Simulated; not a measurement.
# S, a composed functional: a self-consistent calculation at fixed positions

Program: an electronic-structure code (development build), plane waves with its own PAW datasets. The system is an isolated atom, molecule or cluster in a periodic box.

## Input

Lengths are in Å, energies in eV and positions fractional. Keys for the starting density, mixing and convergence are left out.

```yaml
crystal:
  lattice:
    - [8.756653, 0.0, 0.0]
    - [0.0, 10.745878, 0.0]
    - [0.0, 0.0, 9.615999]
  atoms:
    - { symbol: S, position: [0.53108, 0.061476, 0.359643] }
kpoints:
  mp_grid: { grid: [1, 1, 1], shift: [0.0, 0.0, 0.0] }
magnetization:
  spin_polarized: false
scf:
  occupations: { method: fermi_dirac }
  lower_state_search: "off"
hamiltonian:
  pseudopotentials: { kind: paw }
  xc: { exchange: r2scan, correlation: pbe }
basis:
  ecutwfc: 500
```

## Result

- Free energy: -901.5158 eV per cell, -901.5158 eV per atom (its zero depends on the PAW datasets)
- Energy extrapolated to zero smearing: -901.3249 eV per cell
- Valence electrons: 6
- k-points at the start of the run: 1
- Spin: not polarised

Electrons near each atom are the smooth valence density's integral over a sphere (radii in Å: S 1.32). The spheres may overlap, only waves up to 11 Å⁻¹ are summed, and the values aren't ionic charges.

| Atom | Electrons |
|---|---|
| S 1 | 4.71 |

Long-wave Fourier components of the smooth valence density, as its integral over the cell times exp(-iG·r), in electrons:

| h k l | d, Å | Re | Im |
|---|---|---|---|
| 0 1 0 | 10.746 | 5.17 | -2.11 |
| 0 0 1 | 9.616 | -3.49 | -4.24 |
| 1 0 0 | 8.757 | -5.29 | 1.05 |
| 0 1 1 | 7.166 | -4.50 | -2.43 |
| 0 1 -1 | 7.166 | -1.53 | 4.88 |
| 1 1 0 | 6.788 | -4.20 | 2.76 |
| 1 -1 0 | 6.788 | -4.94 | -0.95 |
| 1 0 1 | 6.474 | 3.82 | 3.13 |
| 1 0 -1 | 6.474 | 2.34 | -4.35 |
| 1 1 1 | 5.546 | 4.40 | 1.36 |
| 1 1 -1 | 5.546 | 0.49 | -4.58 |
| 1 -1 1 | 5.546 | 2.20 | 4.05 |
| 1 -1 -1 | 5.546 | 3.55 | -2.94 |
| 0 2 0 | 5.373 | 3.24 | -3.16 |

This state isn't known to be the ground state.
